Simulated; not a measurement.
# Nd4Fe4Si8, PBE: a self-consistent calculation at fixed positions

Program: an electronic-structure code (development build), plane waves with its own PAW datasets. The cell is a slab in vacuum. It was generated, and needn't be a real material.

## Input

Lengths are in Å, energies in eV and positions fractional. Keys for the starting density, mixing and convergence are left out.

```yaml
crystal:
  lattice:
    - [3.987731, 0.0, 0.0]
    - [0.000593, -4.055333, 0.0]
    - [0.0, 0.0, 24.745447]
  atoms:
    - { symbol: Nd, position: [0.218989, 0.524951, 0.271089] }
    - { symbol: Nd, position: [0.24427, 0.96469, 0.614105] }
    - { symbol: Nd, position: [0.730771, 0.95475, 0.07111] }
    - { symbol: Nd, position: [0.724201, 0.529796, 0.409634] }
    - { symbol: Fe, position: [0.25747, 0.051547, 0.167233] }
    - { symbol: Fe, position: [0.275725, 0.529617, 0.510345] }
    - { symbol: Fe, position: [0.767348, 0.497401, 0.168699] }
    - { symbol: Fe, position: [0.765603, 0.962395, 0.513268] }
    - { symbol: Si, position: [0.233684, 0.521203, 0.020872] }
    - { symbol: Si, position: [0.181093, 0.022619, 0.359621] }
    - { symbol: Si, position: [0.75606, 0.048262, 0.316655] }
    - { symbol: Si, position: [0.719598, 0.491017, 0.651688] }
    - { symbol: Si, position: [0.282986, 0.502654, 0.12592] }
    - { symbol: Si, position: [0.243953, 0.011514, 0.464705] }
    - { symbol: Si, position: [0.74496, 0.98905, 0.218184] }
    - { symbol: Si, position: [0.788152, 0.485321, 0.553134] }
kpoints:
  mp_grid: { grid: [5, 5, 1], shift: [0.5, 0.0, 0.0] }
magnetization:
  spin_polarized: false
scf:
  occupations: { method: fermi_dirac }
  lower_state_search: "off"
hamiltonian:
  pseudopotentials: { kind: paw }
  xc: pbe
basis:
  ecutwfc: 420
```

## Result

- Free energy: -52332.1079 eV per cell, -3270.7567 eV per atom (its zero depends on the PAW datasets)
- Energy extrapolated to zero smearing: -52330.9853 eV per cell
- Valence electrons: 152
- k-points at the start of the run: 13
- Spin: not polarised

Electrons near each atom are the smooth valence density's integral over a sphere (radii in Å: Nd 1.40, Fe 1.40, Si 1.40). The spheres may overlap, only waves up to 11 Å⁻¹ are summed, and the values aren't ionic charges.

| Atom | Electrons |
|---|---|
| Nd 1 | 11.61 |
| Nd 2 | 11.54 |
| Nd 3 | 11.55 |
| Nd 4 | 11.58 |
| Fe 5 | 16.11 |
| Fe 6 | 16.14 |
| Fe 7 | 16.09 |
| Fe 8 | 16.14 |
| Si 9 | 3.01 |
| Si 10 | 3.79 |
| Si 11 | 3.84 |
| Si 12 | 3.17 |
| Si 13 | 4.02 |
| Si 14 | 3.73 |
| Si 15 | 3.71 |
| Si 16 | 3.98 |

Long-wave Fourier components of the smooth valence density, as the integral over the cell of the density times exp(-iG·r), in electrons:

| h k l | d, Å | Re | Im |
|---|---|---|---|
| 0 0 1 | 24.745 | -34.0 | -53.5 |
| 0 0 2 | 12.373 | 19.7 | -43.4 |
| 0 0 3 | 8.248 | -40.4 | 5.22 |
| 0 0 4 | 6.186 | 2.08 | 3.89 |
| 0 0 5 | 4.949 | -4.81 | 10.7 |
| 0 0 6 | 4.124 | 28.7 | -4.88 |
| 0 1 0 | 4.055 | -1.41 | 7.80 |
| 0 1 1 | 4.002 | 3.05 | 2.55 |
| 0 1 -1 | 4.002 | 8.32 | -17.4 |
| 1 0 0 | 3.988 | 0.41 | 0.24 |
| 1 0 1 | 3.937 | 3.36 | 2.79 |
| 1 0 -1 | 3.937 | -3.41 | 6.01 |
| 0 1 2 | 3.854 | 6.74 | -6.74 |
| 0 1 -2 | 3.854 | 7.30 | 25.0 |

This state isn't known to be the ground state. Spin polarisation was switched off, and a magnetic state may lie much lower.
